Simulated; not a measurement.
# P7AlBa6, a composed functional: a self-consistent calculation at fixed positions

Program: an electronic-structure code (development build), plane waves with its own PAW datasets. The cell is a crystal's, with a point defect. It was generated, and needn't be a real material.

## Input

Lengths are in Å, energies in eV and positions fractional. Keys for the starting density, mixing and convergence are left out.

```yaml
crystal:
  lattice:
    - [-7.402615, 0.013286, 3.022796]
    - [-0.010978, 0.016063, 6.019082]
    - [-0.011941, 9.007634, 3.033356]
  atoms:
    - { symbol: P, position: [0.328328, 0.446802, 0.845025] }
    - { symbol: P, position: [0.692847, 0.597104, 0.155505] }
    - { symbol: P, position: [0.212847, 0.009757, 0.367024] }
    - { symbol: P, position: [0.811021, 0.543622, 0.6677] }
    - { symbol: P, position: [0.850638, 0.823694, 0.999618] }
    - { symbol: P, position: [0.13145, 0.681823, 0.97387] }
    - { symbol: P, position: [0.653387, 0.884749, 0.494702] }
    - { symbol: Al, position: [0.340054, 0.094199, 0.482993] }
    - { symbol: Ba, position: [0.472997, 0.21116, 0.13215] }
    - { symbol: Ba, position: [0.50078, 0.873068, 0.804339] }
    - { symbol: Ba, position: [0.998897, 0.91155, 0.655804] }
    - { symbol: Ba, position: [0.008611, 0.59437, 0.334009] }
    - { symbol: Ba, position: [0.029945, 0.243629, 0.015942] }
    - { symbol: Ba, position: [0.485168, 0.517355, 0.51164] }
kpoints:
  mp_grid: { grid: [3, 4, 2], shift: [0.5, 0.5, 0.0] }
magnetization:
  spin_polarized: false
scf:
  occupations: { method: fermi_dirac }
  lower_state_search: "off"
hamiltonian:
  pseudopotentials: { kind: paw }
  xc: { exchange: pbe, correlation: none }
basis:
  ecutwfc: 420
```

## Result

- Free energy: -40907.0062 eV per cell, -2921.9290 eV per atom (its zero depends on the PAW datasets)
- Energy extrapolated to zero smearing: -40906.9521 eV per cell
- Valence electrons: 98
- k-points at the start of the run: 12
- Spin: not polarised

Electrons near each atom are the smooth valence density's integral over a sphere (radii in Å: P 1.39, Al 1.40, Ba 1.40). The spheres may overlap, only waves up to 11 Å⁻¹ are summed, and the values aren't ionic charges.

| Atom | Electrons |
|---|---|
| P 1 | 4.71 |
| P 2 | 4.48 |
| P 3 | 4.94 |
| P 4 | 4.60 |
| P 5 | 4.82 |
| P 6 | 4.97 |
| P 7 | 4.78 |
| Al 8 | 2.92 |
| Ba 9 | 7.44 |
| Ba 10 | 7.44 |
| Ba 11 | 7.44 |
| Ba 12 | 7.41 |
| Ba 13 | 7.42 |
| Ba 14 | 7.47 |

Long-wave Fourier components of the smooth valence density, as its integral over the cell times exp(-iG·r), in electrons:

| h k l | d, Å | Re | Im |
|---|---|---|---|
| 0 0 1 | 8.999 | 1.16 | 2.15 |
| 1 0 0 | 7.397 | 0.72 | -2.04 |
| 1 0 1 | 5.718 | 3.22 | -3.69 |
| 1 0 -1 | 5.710 | 5.37 | 0.58 |
| 1 1 1 | 5.340 | -3.99 | 9.38 |
| 0 1 1 | 5.326 | -8.05 | -3.30 |
| 1 1 0 | 5.324 | -9.03 | 2.37 |
| 0 1 0 | 5.313 | -2.10 | 9.40 |
| 0 0 2 | 4.500 | 7.97 | -2.37 |
| 1 1 2 | 4.098 | 5.53 | -3.99 |
| 0 1 2 | 4.090 | -6.97 | -4.94 |
| 1 1 -1 | 4.076 | -6.12 | -3.22 |
| 0 1 -1 | 4.072 | 7.19 | -11.0 |
| 1 0 2 | 3.847 | 10.7 | 0.13 |

This state isn't known to be the ground state.
